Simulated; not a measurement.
# Al4Tb2Ge2Ni, r2SCAN: a self-consistent calculation at fixed positions

Program: an electronic-structure code (development build), plane waves with its own PAW datasets. The cell is strained, with displaced atoms. It was generated, and needn't be a real material.

## Input

Lengths are in Å, energies in eV and positions fractional. Keys for the starting density, mixing and convergence are left out.

```yaml
crystal:
  lattice:
    - [0.018475, 4.073881, 0.041021]
    - [4.059345, 0.018475, -0.009149]
    - [2.060311, 1.950219, -9.32641]
  atoms:
    - { symbol: Al, position: [0.075649, 0.576503, 0.874582] }
    - { symbol: Al, position: [0.577305, 0.071717, 0.855825] }
    - { symbol: Al, position: [0.9484, 0.417064, 0.143059] }
    - { symbol: Al, position: [0.421874, 0.893207, 0.145495] }
    - { symbol: Tb, position: [0.163693, 0.241424, 0.620883] }
    - { symbol: Tb, position: [0.83513, 0.834855, 0.388407] }
    - { symbol: Ge, position: [0.34156, 0.331721, 0.315144] }
    - { symbol: Ge, position: [0.66094, 0.642671, 0.685104] }
    - { symbol: Ni, position: [0.006449, 0.963524, 0.008419] }
kpoints:
  mp_grid: { grid: [5, 5, 2], shift: [0.0, 0.5, 0.0] }
magnetization:
  spin_polarized: false
scf:
  occupations: { method: fermi_dirac }
  lower_state_search: standard
hamiltonian:
  pseudopotentials: { kind: paw }
  xc: r2scan
basis:
  ecutwfc: 500
```

## Result

- Free energy: -36520.2670 eV per cell, -4057.8074 eV per atom (its zero depends on the PAW datasets)
- Energy extrapolated to zero smearing: -36520.1209 eV per cell
- Valence electrons: 96
- k-points at the start of the run: 26
- Spin: not polarised

Electrons near each atom are the smooth valence density's integral over a sphere (radii in Å: Al 1.40, Tb 1.40, Ge 1.40, Ni 1.38). The spheres may overlap, only waves up to 11 Å⁻¹ are summed, and the values aren't ionic charges.

| Atom | Electrons |
|---|---|
| Al 1 | 2.41 |
| Al 2 | 2.34 |
| Al 3 | 2.46 |
| Al 4 | 2.39 |
| Tb 5 | 17.01 |
| Tb 6 | 16.97 |
| Ge 7 | 13.35 |
| Ge 8 | 13.34 |
| Ni 9 | 18.27 |

Long-wave Fourier components of the smooth valence density, as its integral over the cell times exp(-iG·r), in electrons:

| h k l | d, Å | Re | Im |
|---|---|---|---|
| 0 0 1 | 9.341 | -13.2 | -0.34 |
| 0 0 2 | 4.670 | 1.97 | -1.83 |
| 1 0 0 | 3.997 | 17.8 | -0.66 |
| 0 1 1 | 3.970 | 14.5 | -1.07 |
| 1 0 1 | 3.963 | 8.05 | -1.74 |
| 0 1 0 | 3.963 | 10.2 | 0.74 |
| 1 0 -1 | 3.441 | 11.2 | -0.79 |
| 0 1 2 | 3.408 | 12.5 | 10.5 |
| 0 1 -1 | 3.393 | 13.0 | 10.3 |
| 1 0 2 | 3.377 | 14.7 | -1.29 |
| 0 0 3 | 3.114 | 44.4 | -3.30 |
| 1 1 1 | 2.888 | 52.2 | -2.65 |
| 1 -1 0 | 2.862 | 51.1 | 0.13 |
| 1 0 -2 | 2.782 | 28.3 | 2.13 |

This state isn't known to be the ground state.
